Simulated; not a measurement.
# Sb8Na2Au2, a composed functional: a self-consistent calculation at fixed positions

Program: an electronic-structure code (development build), plane waves with its own PAW datasets. The cell is a known structure type with other elements put in, at an estimated volume. It was generated, and needn't be a real material.

## Input

Lengths are in Å, energies in eV and positions fractional. Keys for the starting density, mixing and convergence are left out.

```yaml
crystal:
  lattice:
    - [0.0, 7.012259, 0.0]
    - [7.012259, 0.0, 0.0]
    - [3.50613, 3.50613, -6.521152]
  atoms:
    - { symbol: Sb, position: [0.812, 0.312, 0.73] }
    - { symbol: Sb, position: [0.312, 0.458, 0.73] }
    - { symbol: Sb, position: [0.458, 0.958, 0.73] }
    - { symbol: Sb, position: [0.958, 0.812, 0.73] }
    - { symbol: Sb, position: [0.688, 0.542, 0.27] }
    - { symbol: Sb, position: [0.188, 0.688, 0.27] }
    - { symbol: Sb, position: [0.042, 0.188, 0.27] }
    - { symbol: Sb, position: [0.542, 0.042, 0.27] }
    - { symbol: Na, position: [0.25, 0.25, 0.5] }
    - { symbol: Na, position: [0.75, 0.75, 0.5] }
    - { symbol: Au, position: [0.5, 0.0, 0.0] }
    - { symbol: Au, position: [0.0, 0.5, 0.0] }
kpoints:
  mp_grid: { grid: [3, 3, 3], shift: [0.0, 0.0, 0.5] }
magnetization:
  spin_polarized: false
scf:
  occupations: { method: fermi_dirac }
  lower_state_search: "off"
hamiltonian:
  pseudopotentials: { kind: paw }
  xc:
    exchange: { pbe: { weight: 1.0, kappa: 0.968, mu: 0.1948 } }
    correlation: pbesol
basis:
  ecutwfc: 420
```

## Result

- Free energy: -81025.4055 eV per cell, -6752.1171 eV per atom (its zero depends on the PAW datasets)
- Energy extrapolated to zero smearing: -81025.3202 eV per cell
- Valence electrons: 176
- k-points at the start of the run: 6
- Spin: not polarised

Electrons near each atom are the smooth valence density's integral over a sphere (radii in Å: Sb 1.40, Na 1.40, Au 1.40). The spheres may overlap, only waves up to 11 Å⁻¹ are summed, and the values aren't ionic charges.

| Atom | Electrons |
|---|---|
| Sb 1 | 13.08 |
| Sb 2 | 13.08 |
| Sb 3 | 13.08 |
| Sb 4 | 13.08 |
| Sb 5 | 13.08 |
| Sb 6 | 13.08 |
| Sb 7 | 13.08 |
| Sb 8 | 13.08 |
| Na 9 | 8.52 |
| Na 10 | 8.52 |
| Au 11 | 18.31 |
| Au 12 | 18.31 |

Long-wave Fourier components of the smooth valence density, as its integral over the cell times exp(-iG·r), in electrons:

| h k l | d, Å | Re | Im |
|---|---|---|---|
| 0 0 1 | 6.521 | 4.28 | 0.00 |
| 1 1 1 | 4.958 | -34.5 | 0.00 |
| 1 -1 0 | 4.958 | -34.5 | 0.00 |
| 1 1 0 | 3.947 | -40.9 | 0.00 |
| 1 1 2 | 3.947 | -40.9 | 0.00 |
| 1 -1 1 | 3.947 | -40.9 | 0.00 |
| 1 -1 -1 | 3.947 | -40.9 | 0.00 |
| 0 2 1 | 3.506 | -7.82 | 0.00 |
| 2 0 1 | 3.506 | -7.82 | 0.00 |
| 0 0 2 | 3.261 | -34.3 | 0.00 |
| 0 2 0 | 3.088 | 16.2 | 0.00 |
| 0 2 2 | 3.088 | 16.2 | 0.00 |
| 2 0 0 | 3.088 | 16.2 | 0.00 |
| 2 0 2 | 3.088 | 16.2 | 0.00 |

This state isn't known to be the ground state.
